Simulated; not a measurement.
# Cd2Li6, PBE: a self-consistent calculation at fixed positions

Program: an electronic-structure code (development build), plane waves with its own PAW datasets. The cell is a known structure type with other elements put in, at an estimated volume. It was generated, and needn't be a real material.

## Input

Lengths are in Å, energies in eV and positions fractional. Keys for the starting density, mixing and convergence are left out.

```yaml
crystal:
  lattice:
    - [4.589887, 0.0, 0.0]
    - [-2.294944, 3.974962, 0.0]
    - [0.0, 0.0, 8.134244]
  atoms:
    - { symbol: Cd, position: [0.3333, 0.6667, 0.25] }
    - { symbol: Cd, position: [0.6666, 0.3333, 0.75] }
    - { symbol: Li, position: [0.0, 0.0, 0.25] }
    - { symbol: Li, position: [0.0, 0.0, 0.75] }
    - { symbol: Li, position: [0.3333, 0.6667, 0.583] }
    - { symbol: Li, position: [0.6666, 0.3333, 0.083] }
    - { symbol: Li, position: [0.3333, 0.6667, 0.917] }
    - { symbol: Li, position: [0.6667, 0.3334, 0.417] }
kpoints:
  mp_grid: { grid: [5, 5, 3], shift: [0.0, 0.0, 0.5] }
magnetization:
  spin_polarized: false
scf:
  occupations: { method: fermi_dirac, width: 0.0467 }
  lower_state_search: "off"
hamiltonian:
  pseudopotentials: { kind: paw }
  xc: pbe
basis:
  ecutwfc: 420
```

## Result

- Free energy: -17737.6924 eV per cell, -2217.2115 eV per atom (its zero depends on the PAW datasets)
- Energy extrapolated to zero smearing: -17737.6681 eV per cell
- Valence electrons: 58
- k-points at the start of the run: 38
- Spin: not polarised

Electrons near each atom are the smooth valence density's integral over a sphere (radii in Å: Cd 1.40, Li 1.40). The spheres may overlap, only waves up to 11 Å⁻¹ are summed, and the values aren't ionic charges.

| Atom | Electrons |
|---|---|
| Cd 1 | 18.82 |
| Cd 2 | 18.82 |
| Li 3 | 2.71 |
| Li 4 | 2.71 |
| Li 5 | 2.65 |
| Li 6 | 2.65 |
| Li 7 | 2.65 |
| Li 8 | 2.65 |

Long-wave Fourier components of the smooth valence density, as its integral over the cell times exp(-iG·r), in electrons:

| h k l | d, Å | Re | Im |
|---|---|---|---|
| 0 0 2 | 4.067 | -31.7 | 0.00 |
| 0 1 0 | 3.975 | -15.7 | 0.00 |
| 1 -1 0 | 3.975 | -15.7 | -0.01 |
| 1 0 0 | 3.975 | -15.7 | -0.01 |
| 0 1 1 | 3.571 | 22.3 | 0.00 |
| 0 1 -1 | 3.571 | -22.3 | 0.00 |
| 1 -1 1 | 3.571 | 22.3 | 0.01 |
| 1 -1 -1 | 3.571 | -22.3 | -0.01 |
| 1 0 1 | 3.571 | -22.3 | -0.01 |
| 1 0 -1 | 3.571 | 22.3 | 0.01 |
| 0 1 2 | 2.843 | 7.64 | 0.00 |
| 0 1 -2 | 2.843 | 7.65 | 0.00 |
| 1 -1 2 | 2.843 | 7.65 | 0.00 |
| 1 -1 -2 | 2.843 | 7.65 | 0.00 |

This state isn't known to be the ground state.
